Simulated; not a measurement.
# K2Yb2Si2S8, r2SCAN: a self-consistent calculation at fixed positions

Program: an electronic-structure code (development build), plane waves with its own PAW datasets. The cell is a slab in vacuum. It was generated, and needn't be a real material.

## Input

Lengths are in Å, energies in eV and positions fractional. Keys for the starting density, mixing and convergence are left out.

```yaml
crystal:
  lattice:
    - [8.684737, 0.0, 0.0]
    - [-0.019135, -6.638295, 0.0]
    - [0.0, 0.0, 21.97500355]
  atoms:
    - { symbol: K, position: [0.954784, 0.172615, 0.47534058] }
    - { symbol: K, position: [0.777847, 0.680015, 0.61176896] }
    - { symbol: Yb, position: [0.483696, 0.148793, 0.45426242] }
    - { symbol: Yb, position: [0.28327, 0.665014, 0.61319688] }
    - { symbol: Si, position: [0.247959, 0.715297, 0.46654628] }
    - { symbol: Si, position: [0.475694, 0.187125, 0.60551854] }
    - { symbol: S, position: [0.261275, 0.421675, 0.40574678] }
    - { symbol: S, position: [0.678199, 0.898965, 0.40218517] }
    - { symbol: S, position: [0.277051, 0.951176, 0.38680312] }
    - { symbol: S, position: [0.69697, 0.410495, 0.40060906] }
    - { symbol: S, position: [0.65556, 0.237143, 0.56591184] }
    - { symbol: S, position: [0.052643, 0.701532, 0.51536813] }
    - { symbol: S, position: [0.478594, 0.791471, 0.51292495] }
    - { symbol: S, position: [0.25889, 0.258933, 0.55672617] }
kpoints:
  mp_grid: { grid: [2, 3, 1], shift: [0.5, 0.5, 0.0] }
magnetization:
  spin_polarized: false
scf:
  occupations: { method: fermi_dirac }
  lower_state_search: standard
hamiltonian:
  pseudopotentials: { kind: paw }
  xc: r2scan
efield:
  axis: 3
  dipole_correction: true
basis:
  ecutwfc: 500
```

## Result

- Free energy: -39227.7938 eV per cell, -2801.9853 eV per atom (its zero depends on the PAW datasets)
- Energy extrapolated to zero smearing: -39227.5435 eV per cell
- Valence electrons: 122
- k-points at the start of the run: 3
- Spin: not polarised

Electrons near each atom are the smooth valence density's integral over a sphere (radii in Å: K 1.40, Yb 1.40, Si 1.40, S 1.32). The spheres may overlap, only waves up to 11 Å⁻¹ are summed, and the values aren't ionic charges.

| Atom | Electrons |
|---|---|
| K 1 | 7.81 |
| K 2 | 7.79 |
| Yb 3 | 22.00 |
| Yb 4 | 21.94 |
| Si 5 | 3.63 |
| Si 6 | 3.90 |
| S 7 | 5.11 |
| S 8 | 4.96 |
| S 9 | 5.15 |
| S 10 | 4.94 |
| S 11 | 5.67 |
| S 12 | 5.47 |
| S 13 | 5.32 |
| S 14 | 5.33 |

Long-wave Fourier components of the smooth valence density, as its integral over the cell times exp(-iG·r), in electrons:

| h k l | d, Å | Re | Im |
|---|---|---|---|
| 0 0 1 | 21.975 | -105 | 5.85 |
| 0 0 2 | 10.988 | 62.4 | -6.18 |
| 1 0 0 | 8.685 | -30.5 | -22.2 |
| 1 0 1 | 8.077 | 34.7 | 20.6 |
| 1 0 -1 | 8.077 | 18.2 | 15.3 |
| 0 0 3 | 7.325 | -14.5 | -0.93 |
| 1 0 2 | 6.813 | -28.4 | -13.5 |
| 1 0 -2 | 6.813 | -3.81 | -1.60 |
| 0 1 0 | 6.638 | 2.86 | 0.09 |
| 0 1 1 | 6.355 | -22.0 | -8.95 |
| 0 1 -1 | 6.355 | 12.0 | 16.5 |
| 0 1 2 | 5.682 | 37.1 | 7.42 |
| 0 1 -2 | 5.682 | -16.8 | -33.1 |
| 1 0 3 | 5.599 | 14.4 | 6.01 |

This state isn't known to be the ground state.
